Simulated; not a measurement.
# Be8, a composed functional: a self-consistent calculation at fixed positions

Program: an electronic-structure code (development build), plane waves with its own PAW datasets. The cell is a slab in vacuum. It was generated, and needn't be a real material.

## Input

Lengths are in Å, energies in eV and positions fractional. Keys for the starting density, mixing and convergence are left out.

```yaml
crystal:
  lattice:
    - [2.263897, 0.0, 0.0]
    - [1.300143, 4.166518, 0.0]
    - [0.0, 0.0, 22.41564897]
  atoms:
    - { symbol: Be, position: [0.546259, 0.088182, 0.39280881] }
    - { symbol: Be, position: [0.093835, 0.883571, 0.48140788] }
    - { symbol: Be, position: [0.740938, 0.630131, 0.55144466] }
    - { symbol: Be, position: [0.400686, 0.353617, 0.62080063] }
    - { symbol: Be, position: [0.266295, 0.633104, 0.37919937] }
    - { symbol: Be, position: [0.714716, 0.44115, 0.45792943] }
    - { symbol: Be, position: [0.575749, 0.14093, 0.53785263] }
    - { symbol: Be, position: [0.109162, 0.930898, 0.61180643] }
kpoints:
  mp_grid: { grid: [8, 4, 1], shift: [0.0, 0.5, 0.0] }
magnetization:
  spin_polarized: false
scf:
  occupations: { method: cold, width: 0.0156 }
  lower_state_search: "off"
hamiltonian:
  pseudopotentials: { kind: paw }
  xc: { exchange: b88, correlation: pbe }
efield:
  axis: 3
  dipole_correction: true
  amplitude: -0.282
basis:
  ecutwfc: 420
```

## Result

- Free energy: -742.1899 eV per cell, -92.7737 eV per atom (its zero depends on the PAW datasets)
- Energy extrapolated to zero smearing: -742.1900 eV per cell
- Valence electrons: 16
- k-points at the start of the run: 16
- Spin: not polarised

Electrons near each atom are the smooth valence density's integral over a sphere (radii in Å: Be 1.31). The spheres may overlap, only waves up to 11 Å⁻¹ are summed, and the values aren't ionic charges.

| Atom | Electrons |
|---|---|
| Be 1 | 1.91 |
| Be 2 | 2.42 |
| Be 3 | 2.40 |
| Be 4 | 2.08 |
| Be 5 | 1.91 |
| Be 6 | 2.21 |
| Be 7 | 2.52 |
| Be 8 | 2.19 |

Long-wave Fourier components of the smooth valence density, as its integral over the cell times exp(-iG·r), in electrons:

| h k l | d, Å | Re | Im |
|---|---|---|---|
| 0 0 1 | 22.416 | -13.4 | 0.41 |
| 0 0 2 | 11.208 | 7.37 | -0.64 |
| 0 0 3 | 7.472 | -1.24 | 0.64 |
| 0 0 4 | 5.604 | -2.18 | -0.50 |
| 0 0 5 | 4.483 | 2.44 | 0.33 |
| 0 1 0 | 4.167 | 0.36 | 0.13 |
| 0 1 1 | 4.096 | 0.15 | 0.05 |
| 0 1 -1 | 4.096 | -0.78 | -0.37 |
| 0 1 2 | 3.905 | -0.36 | -0.11 |
| 0 1 -2 | 3.905 | 0.76 | 0.56 |
| 0 0 6 | 3.736 | -0.96 | -0.18 |
| 0 1 3 | 3.639 | 0.16 | 0.07 |
| 0 1 -3 | 3.639 | -0.32 | -0.61 |
| 0 1 4 | 3.344 | 0.24 | -0.01 |

This state isn't known to be the ground state.
